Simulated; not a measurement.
# Li2O3TbPrRh3B2, PBE: a self-consistent calculation at fixed positions

Program: an electronic-structure code (development build), plane waves with its own PAW datasets. The cell is a stack of two films. It was generated, and needn't be a real material.

## Input

Lengths are in Å, energies in eV and positions fractional. Keys for the starting density, mixing and convergence are left out.

```yaml
crystal:
  lattice:
    - [5.027248, -0.120567, 0.000774]
    - [2.384244, 5.285343, 0.045047]
    - [0.001062, 0.057048, 6.89642]
  atoms:
    - { symbol: Li, position: [0.239346, 0.847889, 0.274188] }
    - { symbol: Li, position: [0.634235, 0.077083, 0.132697] }
    - { symbol: O, position: [0.447549, 0.450624, 0.205926] }
    - { symbol: O, position: [0.117934, 0.089332, 0.128746] }
    - { symbol: O, position: [0.771782, 0.805335, 0.296185] }
    - { symbol: Tb, position: [0.944628, 0.446476, 0.195145] }
    - { symbol: Pr, position: [0.074706, 0.712854, 0.803085] }
    - { symbol: Rh, position: [0.574231, 0.21647, 0.58114] }
    - { symbol: Rh, position: [0.561842, 0.72742, 0.564726] }
    - { symbol: Rh, position: [0.064978, 0.232966, 0.576279] }
    - { symbol: B, position: [0.40023, 0.06318, 0.79605] }
    - { symbol: B, position: [0.729899, 0.390928, 0.810096] }
kpoints:
  mp_grid: { grid: [4, 4, 3], shift: [0.0, 0.0, 0.0] }
magnetization:
  spin_polarized: false
scf:
  occupations: { method: fermi_dirac }
  lower_state_search: "off"
hamiltonian:
  pseudopotentials: { kind: paw }
  xc: pbe
basis:
  ecutwfc: 420
```

## Result

- Free energy: -38505.6940 eV per cell, -3208.8078 eV per atom (its zero depends on the PAW datasets)
- Energy extrapolated to zero smearing: -38505.0752 eV per cell
- Valence electrons: 113
- k-points at the start of the run: 26
- Spin: not polarised

Electrons near each atom are the smooth valence density's integral over a sphere (radii in Å: Li 1.40, O 0.95, Tb 1.40, Pr 1.40, Rh 1.40, B 1.15). The spheres may overlap, only waves up to 11 Å⁻¹ are summed, and the values aren't ionic charges.

| Atom | Electrons |
|---|---|
| Li 1 | 3.99 |
| Li 2 | 3.26 |
| O 3 | 5.48 |
| O 4 | 5.66 |
| O 5 | 5.61 |
| Tb 6 | 17.28 |
| Pr 7 | 10.33 |
| Rh 8 | 16.35 |
| Rh 9 | 16.11 |
| Rh 10 | 16.39 |
| B 11 | 2.53 |
| B 12 | 2.44 |

Long-wave Fourier components of the smooth valence density, as its integral over the cell times exp(-iG·r), in electrons:

| h k l | d, Å | Re | Im |
|---|---|---|---|
| 0 0 1 | 6.896 | -25.2 | 0.11 |
| 0 1 0 | 5.340 | -9.38 | -11.2 |
| 1 0 0 | 4.632 | 5.55 | 7.30 |
| 1 1 0 | 4.463 | -11.4 | -14.6 |
| 0 1 1 | 4.257 | -5.52 | 16.2 |
| 0 1 -1 | 4.189 | -4.28 | -3.25 |
| 1 0 -1 | 3.857 | 12.0 | 3.23 |
| 1 0 1 | 3.834 | 20.6 | -16.9 |
| 1 1 1 | 3.760 | -3.66 | 15.8 |
| 1 1 -1 | 3.734 | 9.64 | 0.70 |
| 0 0 2 | 3.448 | -7.44 | -37.0 |
| 1 -1 0 | 2.973 | -2.37 | 3.40 |
| 0 1 2 | 2.919 | -10.6 | -5.81 |
| 0 1 -2 | 2.875 | 31.5 | -10.1 |

This state isn't known to be the ground state.
